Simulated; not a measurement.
# TbIrCl6Sr2, PBE: a self-consistent calculation at fixed positions

Program: an electronic-structure code (development build), plane waves with its own PAW datasets. The cell is a known structure type with other elements put in, then strained and with its atoms displaced. It was generated, and needn't be a real material.

## Input

Lengths are in Å, energies in eV and positions fractional. Keys for the starting density, mixing and convergence are left out.

```yaml
crystal:
  lattice:
    - [-0.0434, 5.041339, 4.952854]
    - [4.811874, 0.019771, 4.889683]
    - [4.898972, 5.065266, -0.067326]
  atoms:
    - { symbol: Tb, position: [0.482057, 0.502675, 0.517238] }
    - { symbol: Ir, position: [0.010406, 0.030862, 0.995819] }
    - { symbol: Cl, position: [0.765362, 0.225214, 0.217725] }
    - { symbol: Cl, position: [0.24801, 0.764016, 0.210035] }
    - { symbol: Cl, position: [0.284709, 0.768058, 0.746263] }
    - { symbol: Cl, position: [0.768719, 0.224674, 0.764668] }
    - { symbol: Cl, position: [0.257634, 0.246538, 0.739651] }
    - { symbol: Cl, position: [0.755158, 0.81793, 0.21373] }
    - { symbol: Sr, position: [0.223767, 0.244418, 0.262554] }
    - { symbol: Sr, position: [0.755891, 0.770266, 0.7263] }
kpoints:
  mp_grid: { grid: [3, 3, 3], shift: [0.5, 0.0, 0.5] }
magnetization:
  spin_polarized: false
scf:
  occupations: { method: fermi_dirac, width: 0.0328 }
  lower_state_search: "off"
hamiltonian:
  pseudopotentials: { kind: paw }
  xc: pbe
basis:
  ecutwfc: 420
```

## Result

- Free energy: -35448.8670 eV per cell, -3544.8867 eV per atom (its zero depends on the PAW datasets)
- Energy extrapolated to zero smearing: -35448.7891 eV per cell
- Valence electrons: 98
- k-points at the start of the run: 14
- Spin: not polarised

Electrons near each atom are the smooth valence density's integral over a sphere (radii in Å: Tb 1.40, Ir 1.40, Cl 1.28, Sr 1.40). The spheres may overlap, only waves up to 11 Å⁻¹ are summed, and the values aren't ionic charges.

| Atom | Electrons |
|---|---|
| Tb 1 | 17.21 |
| Ir 2 | 16.64 |
| Cl 3 | 6.64 |
| Cl 4 | 6.38 |
| Cl 5 | 6.37 |
| Cl 6 | 6.33 |
| Cl 7 | 6.47 |
| Cl 8 | 6.35 |
| Sr 9 | 7.89 |
| Sr 10 | 7.89 |

Long-wave Fourier components of the smooth valence density, as its integral over the cell times exp(-iG·r), in electrons:

| h k l | d, Å | Re | Im |
|---|---|---|---|
| 0 0 1 | 5.794 | 0.64 | 2.48 |
| 1 0 0 | 5.757 | -0.17 | -2.59 |
| 1 1 1 | 5.687 | 3.04 | -3.37 |
| 0 1 0 | 5.657 | 4.80 | -3.01 |
| 1 0 1 | 5.043 | 26.6 | -1.46 |
| 1 1 0 | 4.954 | 26.3 | -1.36 |
| 0 1 1 | 4.876 | 26.0 | -4.84 |
| 0 1 -1 | 3.535 | 27.4 | 0.23 |
| 2 1 1 | 3.533 | 25.6 | -1.19 |
| 1 0 -1 | 3.522 | 26.5 | 4.91 |
| 1 1 2 | 3.521 | 27.4 | -4.48 |
| 1 -1 0 | 3.490 | 26.3 | 7.94 |
| 1 2 1 | 3.430 | 26.6 | -1.82 |
| 1 0 2 | 3.042 | -0.44 | 1.38 |

This state isn't known to be the ground state.
